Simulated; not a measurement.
# Ce4Pb2Pd4, a composed functional: a self-consistent calculation at fixed positions

Program: an electronic-structure code (development build), plane waves with its own PAW datasets. The cell is a crystal's, with a point defect. It was generated, and needn't be a real material.

## Input

Lengths are in Å, energies in eV and positions fractional. Keys for the starting density, mixing and convergence are left out.

```yaml
crystal:
  lattice:
    - [8.039876, 0.026545, -0.214226]
    - [0.026545, 8.467571, 0.003361]
    - [-0.104706, 0.001643, 3.772239]
  atoms:
    - { symbol: Ce, position: [0.194736, 0.724002, 0.484327] }
    - { symbol: Ce, position: [0.311458, 0.197884, 0.512915] }
    - { symbol: Ce, position: [0.846272, 0.334817, 0.475299] }
    - { symbol: Ce, position: [0.741648, 0.806674, 0.493456] }
    - { symbol: Pb, position: [0.386308, 0.858995, 0.019724] }
    - { symbol: Pd, position: [0.128258, 0.393313, 0.945783] }
    - { symbol: Pd, position: [0.649153, 0.152739, 0.008352] }
    - { symbol: Pd, position: [0.890422, 0.634505, 0.023589] }
    - { symbol: Pd, position: [0.006008, 0.990229, 0.999105] }
    - { symbol: Pb, position: [0.504653, 0.487242, 0.993834] }
kpoints:
  mp_grid: { grid: [3, 2, 5], shift: [0.0, 0.0, 0.0] }
magnetization:
  spin_polarized: false
scf:
  occupations: { method: fermi_dirac, width: 0.1131 }
  lower_state_search: "off"
hamiltonian:
  pseudopotentials: { kind: paw }
  xc:
    exchange: { pbe: { weight: 1.0, kappa: 0.816, mu: 0.1367 } }
    correlation: pbesol
basis:
  ecutwfc: 420
```

## Result

- Free energy: -77228.1352 eV per cell, -7722.8135 eV per atom (its zero depends on the PAW datasets)
- Energy extrapolated to zero smearing: -77227.5498 eV per cell
- Valence electrons: 148
- k-points at the start of the run: 16
- Spin: not polarised

Electrons near each atom are the smooth valence density's integral over a sphere (radii in Å: Ce 1.40, Pb 1.40, Pd 1.40). The spheres may overlap, only waves up to 11 Å⁻¹ are summed, and the values aren't ionic charges.

| Atom | Electrons |
|---|---|
| Ce 1 | 9.51 |
| Ce 2 | 9.30 |
| Ce 3 | 9.33 |
| Ce 4 | 9.40 |
| Pb 5 | 12.38 |
| Pd 6 | 17.31 |
| Pd 7 | 17.18 |
| Pd 8 | 17.42 |
| Pd 9 | 17.06 |
| Pb 10 | 12.04 |

Long-wave Fourier components of the smooth valence density, as its integral over the cell times exp(-iG·r), in electrons:

| h k l | d, Å | Re | Im |
|---|---|---|---|
| 0 1 0 | 8.467 | -2.50 | -0.60 |
| 1 0 0 | 8.031 | 14.3 | 3.11 |
| 1 1 0 | 5.846 | -4.42 | 8.55 |
| 1 -1 0 | 5.808 | -4.88 | -4.58 |
| 0 2 0 | 4.234 | -2.59 | 3.73 |
| 2 0 0 | 4.015 | 3.73 | 0.31 |
| 0 0 1 | 3.768 | 46.7 | -0.24 |
| 1 2 0 | 3.755 | 28.1 | 0.35 |
| 1 -2 0 | 3.735 | -12.5 | -6.33 |
| 2 1 0 | 3.637 | -22.1 | 0.77 |
| 2 -1 0 | 3.619 | 22.1 | -3.73 |
| 1 0 -1 | 3.485 | 0.83 | 2.59 |
| 0 1 1 | 3.444 | 3.99 | -5.44 |
| 0 1 -1 | 3.441 | -5.73 | 0.23 |

This state isn't known to be the ground state.
